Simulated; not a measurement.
# Pb4I4F4, a composed functional: a self-consistent calculation at fixed positions

Program: an electronic-structure code (development build), plane waves with its own PAW datasets. The cell is strained, with displaced atoms. It was generated, and needn't be a real material.

## Input

Lengths are in Å, energies in eV and positions fractional. Keys for the starting density, mixing and convergence are left out.

```yaml
crystal:
  lattice:
    - [8.29129, 0.052576, -0.005409]
    - [0.026288, 4.095982, -0.003824]
    - [-0.005617, -0.007941, 8.599151]
  atoms:
    - { symbol: Pb, position: [0.145413, 0.248309, 0.161534] }
    - { symbol: Pb, position: [0.63629, 0.27187, 0.178007] }
    - { symbol: Pb, position: [0.383175, 0.758022, 0.838048] }
    - { symbol: Pb, position: [0.884251, 0.759097, 0.833449] }
    - { symbol: I, position: [0.138275, 0.24924, 0.65723] }
    - { symbol: I, position: [0.633701, 0.237636, 0.661305] }
    - { symbol: I, position: [0.380378, 0.76606, 0.339085] }
    - { symbol: I, position: [0.870089, 0.754616, 0.324359] }
    - { symbol: F, position: [0.359661, 0.251497, 0.998227] }
    - { symbol: F, position: [0.883558, 0.269242, 0.003238] }
    - { symbol: F, position: [0.146487, 0.754035, 0.002022] }
    - { symbol: F, position: [0.63071, 0.763716, 0.998283] }
kpoints:
  mp_grid: { grid: [2, 5, 2], shift: [0.5, 0.0, 0.0] }
magnetization:
  spin_polarized: false
scf:
  occupations: { method: cold, width: 0.0257 }
  lower_state_search: "off"
hamiltonian:
  pseudopotentials: { kind: paw }
  xc:
    exchange: { pbe: { weight: 1.0, kappa: 1.253, mu: 0.1458 } }
    correlation: pbe
basis:
  ecutwfc: 420
```

## Result

- Free energy: -80136.0202 eV per cell, -6678.0017 eV per atom (its zero depends on the PAW datasets)
- Energy extrapolated to zero smearing: -80136.0202 eV per cell
- Valence electrons: 152
- k-points at the start of the run: 10
- Spin: not polarised

Electrons near each atom are the smooth valence density's integral over a sphere (radii in Å: Pb 1.40, I 1.40, F 0.96). The spheres may overlap, only waves up to 11 Å⁻¹ are summed, and the values aren't ionic charges.

| Atom | Electrons |
|---|---|
| Pb 1 | 11.86 |
| Pb 2 | 11.82 |
| Pb 3 | 11.82 |
| Pb 4 | 11.79 |
| I 5 | 15.12 |
| I 6 | 15.12 |
| I 7 | 15.13 |
| I 8 | 15.14 |
| F 9 | 6.70 |
| F 10 | 6.67 |
| F 11 | 6.69 |
| F 12 | 6.67 |

Long-wave Fourier components of the smooth valence density, as its integral over the cell times exp(-iG·r), in electrons:

| h k l | d, Å | Re | Im |
|---|---|---|---|
| 0 0 1 | 8.599 | 19.9 | -1.37 |
| 1 0 0 | 8.291 | -1.34 | -1.22 |
| 1 0 -1 | 5.972 | 0.38 | -1.85 |
| 1 0 1 | 5.965 | 2.75 | -0.98 |
| 0 0 2 | 4.300 | -19.1 | -0.86 |
| 2 0 0 | 4.145 | -7.72 | 0.55 |
| 0 1 0 | 4.096 | 2.38 | 0.04 |
| 1 0 -2 | 3.819 | 1.31 | -2.15 |
| 1 0 2 | 3.815 | -0.37 | -6.39 |
| 2 0 -1 | 3.736 | -11.6 | -0.12 |
| 2 0 1 | 3.732 | 8.44 | 3.77 |
| 0 1 -1 | 3.700 | -11.1 | 0.40 |
| 0 1 1 | 3.695 | 8.31 | 3.13 |
| 1 1 0 | 3.691 | -2.51 | -2.03 |

This state isn't known to be the ground state.
